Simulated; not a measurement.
# K3AlTe6, r2SCAN: a self-consistent calculation at fixed positions

Program: an electronic-structure code (development build), plane waves with its own PAW datasets. The cell is disordered. It was generated, and needn't be a real material.

## Input

Lengths are in Å, energies in eV and positions fractional. Keys for the starting density, mixing and convergence are left out.

```yaml
crystal:
  lattice:
    - [6.550492, -0.300403, 0.553097]
    - [0.522866, 7.358954, -0.793678]
    - [2.129076, 1.132491, 7.10611]
  atoms:
    - { symbol: K, position: [0.827692, 0.447761, 0.347244] }
    - { symbol: K, position: [0.992523, 0.943189, 0.353136] }
    - { symbol: K, position: [0.314314, 0.331372, 0.904882] }
    - { symbol: Al, position: [0.989811, 0.23057, 0.673939] }
    - { symbol: Te, position: [0.743576, 0.634995, 0.77363] }
    - { symbol: Te, position: [0.029545, 0.873928, 0.895267] }
    - { symbol: Te, position: [0.399948, 0.707169, 0.594454] }
    - { symbol: Te, position: [0.696741, 0.150489, 0.074119] }
    - { symbol: Te, position: [0.444248, 0.107198, 0.495607] }
    - { symbol: Te, position: [0.413203, 0.616667, 0.206192] }
kpoints:
  mp_grid: { grid: [3, 3, 3], shift: [0.5, 0.0, 0.0] }
magnetization:
  spin_polarized: false
scf:
  occupations: { method: fermi_dirac }
  lower_state_search: "off"
hamiltonian:
  pseudopotentials: { kind: paw }
  xc: r2scan
basis:
  ecutwfc: 500
```

## Result

- Free energy: -47139.1974 eV per cell, -4713.9197 eV per atom (its zero depends on the PAW datasets)
- Energy extrapolated to zero smearing: -47139.1224 eV per cell
- Valence electrons: 126
- k-points at the start of the run: 14
- Spin: not polarised

Electrons near each atom are the smooth valence density's integral over a sphere (radii in Å: K 1.40, Al 1.40, Te 1.40). The spheres may overlap, only waves up to 11 Å⁻¹ are summed, and the values aren't ionic charges.

| Atom | Electrons |
|---|---|
| K 1 | 7.87 |
| K 2 | 7.84 |
| K 3 | 7.86 |
| Al 4 | 1.73 |
| Te 5 | 14.04 |
| Te 6 | 14.04 |
| Te 7 | 14.04 |
| Te 8 | 14.08 |
| Te 9 | 14.07 |
| Te 10 | 14.04 |

Long-wave Fourier components of the smooth valence density, as its integral over the cell times exp(-iG·r), in electrons:

| h k l | d, Å | Re | Im |
|---|---|---|---|
| 0 1 0 | 7.402 | 2.06 | 15.1 |
| 0 0 1 | 6.999 | 0.22 | 3.97 |
| 1 0 0 | 6.152 | -17.6 | 4.58 |
| 1 0 1 | 5.740 | 16.0 | 17.8 |
| 0 1 1 | 5.265 | -14.1 | -5.72 |
| 0 1 -1 | 4.923 | 13.4 | -4.16 |
| 1 -1 0 | 4.752 | 5.65 | -6.19 |
| 1 1 0 | 4.710 | 20.1 | 2.53 |
| 1 1 1 | 4.642 | 19.7 | 4.39 |
| 1 -1 1 | 4.437 | 24.6 | 17.8 |
| 1 0 -1 | 3.974 | 12.9 | 4.54 |
| 0 2 0 | 3.701 | -5.61 | -25.3 |
| 1 0 2 | 3.649 | -9.95 | 20.9 |
| 1 -1 -1 | 3.567 | -1.89 | -12.2 |

This state isn't known to be the ground state.
